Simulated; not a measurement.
# SiH4, HSE06: a self-consistent calculation at fixed positions

Program: an electronic-structure code (development build), plane waves with its own PAW datasets. The system is an isolated atom, molecule or cluster in a periodic box.

## Input

Lengths are in Å, energies in eV and positions fractional. Keys for the starting density, mixing and convergence are left out.

```yaml
crystal:
  lattice:
    - [12.342858, 0.0, 0.0]
    - [0.0, 12.412892, 0.0]
    - [0.0, 0.0, 12.664272]
  atoms:
    - { symbol: Si, position: [0.499129378, 0.491965161, 0.508631762] }
    - { symbol: H, position: [0.582272502, 0.463874306, 0.592874259] }
    - { symbol: H, position: [0.417727498, 0.415370653, 0.501775489] }
    - { symbol: H, position: [0.563957372, 0.462193831, 0.407125741] }
    - { symbol: H, position: [0.465518295, 0.584629347, 0.496951258] }
kpoints:
  mp_grid: { grid: [1, 1, 1], shift: [0, 0, 0] }
magnetization:
  spin_polarized: false
scf:
  occupations: { method: gaussian, width: 0.0507 }
hamiltonian:
  pseudopotentials: { kind: paw }
  xc: hse06
basis:
  ecutwfc: 420
```

## Result

- Free energy: -698.7628 eV per cell, -139.7526 eV per atom (its zero depends on the PAW datasets)
- Valence electrons: 8
- k-points at the start of the run: 1
- Spin: not polarised

Electrons near each atom are the smooth valence density's integral over a sphere (radii in Å: Si 1.40, H 0.66). The spheres may overlap, only waves up to 11 Å⁻¹ are summed, and the values aren't ionic charges.

| Atom | Electrons |
|---|---|
| Si 1 | 4.30 |
| H 2 | 0.70 |
| H 3 | 0.79 |
| H 4 | 0.69 |
| H 5 | 0.89 |

Long-wave Fourier components of the smooth valence density, as its integral over the cell times exp(-iG·r), in electrons:

| h k l | d, Å | Re | Im |
|---|---|---|---|
| 0 0 1 | 12.664 | -7.30 | 0.15 |
| 0 1 0 | 12.413 | -7.29 | -0.69 |
| 1 0 0 | 12.343 | -7.25 | 0.19 |
| 0 1 1 | 8.865 | 6.65 | 0.44 |
| 0 1 -1 | 8.865 | 6.62 | 0.72 |
| 1 0 1 | 8.839 | 6.58 | -0.14 |
| 1 0 -1 | 8.839 | 6.67 | 0.08 |
| 1 1 0 | 8.752 | 6.67 | 0.29 |
| 1 -1 0 | 8.752 | 6.56 | -0.81 |
| 1 1 1 | 7.200 | -6.02 | -0.25 |
| 1 1 -1 | 7.200 | -6.09 | -0.46 |
| 1 -1 1 | 7.200 | -5.95 | 0.67 |
| 1 -1 -1 | 7.200 | -6.05 | 0.47 |
| 0 0 2 | 6.332 | 5.52 | -0.24 |

This state isn't known to be the ground state.
